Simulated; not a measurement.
# Sm3Ge4Li3, PBE: a self-consistent calculation at fixed positions

Program: an electronic-structure code (development build), plane waves with its own PAW datasets. The cell is a crystal's, with a point defect. It was generated, and needn't be a real material.

## Input

Lengths are in Å, energies in eV and positions fractional. Keys for the starting density, mixing and convergence are left out.

```yaml
crystal:
  lattice:
    - [-0.001548, 6.834128, -0.027257]
    - [4.235671, -0.000998, 0.060976]
    - [2.01575, 3.445772, -6.872025]
  atoms:
    - { symbol: Sm, position: [0.977684, 0.937111, 0.004297] }
    - { symbol: Sm, position: [0.365861, 0.85746, 0.262501] }
    - { symbol: Sm, position: [0.661933, 0.148108, 0.735734] }
    - { symbol: Ge, position: [0.693615, 0.519237, 0.002383] }
    - { symbol: Ge, position: [0.254057, 0.488251, 0.99355] }
    - { symbol: Ge, position: [0.199479, 0.219721, 0.556744] }
    - { symbol: Ge, position: [0.74626, 0.68271, 0.443564] }
    - { symbol: Li, position: [0.997155, 0.228115, 0.31068] }
    - { symbol: Li, position: [0.393547, 0.702296, 0.66742] }
    - { symbol: Li, position: [0.016779, 0.659135, 0.647154] }
kpoints:
  mp_grid: { grid: [3, 5, 3], shift: [0.5, 0.0, 0.5] }
magnetization:
  spin_polarized: false
scf:
  occupations: { method: fermi_dirac, width: 0.0625 }
  lower_state_search: "off"
hamiltonian:
  pseudopotentials: { kind: paw }
  xc: pbe
basis:
  ecutwfc: 420
```

## Result

- Free energy: -42516.8263 eV per cell, -4251.6826 eV per atom (its zero depends on the PAW datasets)
- Energy extrapolated to zero smearing: -42516.3000 eV per cell
- Valence electrons: 113
- k-points at the start of the run: 23
- Spin: not polarised

Electrons near each atom are the smooth valence density's integral over a sphere (radii in Å: Sm 1.40, Ge 1.40, Li 1.40). The spheres may overlap, only waves up to 11 Å⁻¹ are summed, and the values aren't ionic charges.

| Atom | Electrons |
|---|---|
| Sm 1 | 13.88 |
| Sm 2 | 13.71 |
| Sm 3 | 13.78 |
| Ge 4 | 13.02 |
| Ge 5 | 13.06 |
| Ge 6 | 12.99 |
| Ge 7 | 12.97 |
| Li 8 | 3.06 |
| Li 9 | 3.17 |
| Li 10 | 3.16 |

Long-wave Fourier components of the smooth valence density, as its integral over the cell times exp(-iG·r), in electrons:

| h k l | d, Å | Re | Im |
|---|---|---|---|
| 0 0 1 | 6.886 | 9.24 | 1.95 |
| 1 0 1 | 6.142 | -5.35 | 2.16 |
| 1 0 0 | 6.102 | -0.57 | 1.29 |
| 0 1 0 | 4.081 | -2.84 | 5.58 |
| 0 1 1 | 4.015 | 9.45 | 3.97 |
| 1 0 2 | 3.825 | 8.68 | -1.26 |
| 1 0 -1 | 3.796 | 10.6 | 0.08 |
| 1 -1 0 | 3.600 | 14.2 | -0.48 |
| 1 1 1 | 3.599 | 5.64 | 17.2 |
| 0 0 2 | 3.443 | 24.2 | -2.54 |
| 2 0 1 | 3.417 | 25.8 | -1.01 |
| 1 -1 1 | 3.229 | -2.35 | -1.32 |
| 1 1 0 | 3.217 | -2.18 | -6.07 |
| 1 1 2 | 3.163 | -5.85 | -1.45 |

This state isn't known to be the ground state.
